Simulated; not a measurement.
# CrSm, a composed functional: a self-consistent calculation at fixed positions

Program: an electronic-structure code (development build), plane waves with its own PAW datasets. The cell is a known structure type with other elements put in, at an estimated volume. It was generated, and needn't be a real material.

## Input

Lengths are in Å, energies in eV and positions fractional. Keys for the starting density, mixing and convergence are left out.

```yaml
crystal:
  lattice:
    - [3.65199887, 0.0, 0.0]
    - [0.0, 3.65199887, 0.0]
    - [0.0, 0.0, 3.65199887]
  atoms:
    - { symbol: Cr, position: [0.0, 0.0, 0.0], spin: 3.0 }
    - { symbol: Sm, position: [0.5, 0.5, 0.5], spin: 5.0 }
kpoints:
  mp_grid: { grid: [3, 3, 3], shift: [0, 0, 0] }
magnetization:
  spin_polarized: true
scf:
  occupations: { method: fermi_dirac }
hamiltonian:
  pseudopotentials: { kind: paw }
  xc: { exchange: pbe, correlation: pbe, exx: { coeff: 0.183 } }
basis:
  ecutwfc: 420
```

## Result

The hybrid ran on the mesh above. Its free energy and density were then corrected to a 5×5×5 mesh, by adding the change that a PBE run showed between the two meshes.

- Free energy: -11621.0911 eV per cell, -5810.5456 eV per atom (its zero depends on the PAW datasets)
- Valence electrons: 30
- Spin: collinear
- Total spin moment of the cell: about 2.0 μB

Electrons near each atom are the smooth valence density's integral over a sphere (radii in Å: Cr 1.40, Sm 1.40). The spheres may overlap, only waves up to 11 Å⁻¹ are summed, and the values aren't ionic charges. The spin moments are the program's own, from other spheres that don't overlap.

| Atom | Electrons | Spin moment, μB |
|---|---|---|
| Cr 1 | 13.00 | -3.87 |
| Sm 2 | 13.80 | 5.68 |

Long-wave Fourier components of the smooth valence density, as its integral over the cell times exp(-iG·r), in electrons:

| h k l | d, Å | Re | Im |
|---|---|---|---|
| 0 0 1 | 3.652 | 0.28 | 0.00 |
| 0 1 0 | 3.652 | 0.27 | 0.00 |
| 1 0 0 | 3.652 | 0.26 | 0.00 |
| 0 1 1 | 2.582 | 15.8 | 0.00 |
| 0 1 -1 | 2.582 | 15.8 | 0.00 |
| 1 0 1 | 2.582 | 15.8 | 0.00 |
| 1 0 -1 | 2.582 | 15.8 | 0.00 |
| 1 1 0 | 2.582 | 15.8 | 0.00 |
| 1 -1 0 | 2.582 | 15.8 | 0.00 |
| 1 1 1 | 2.108 | 1.35 | 0.00 |
| 1 1 -1 | 2.108 | 1.37 | 0.00 |
| 1 -1 1 | 2.108 | 1.37 | 0.00 |
| 1 -1 -1 | 2.108 | 1.35 | 0.00 |
| 0 0 2 | 1.826 | 10.4 | 0.00 |

This state isn't known to be the ground state. An open f shell has many self-consistent states, and a run often ends in a higher one.
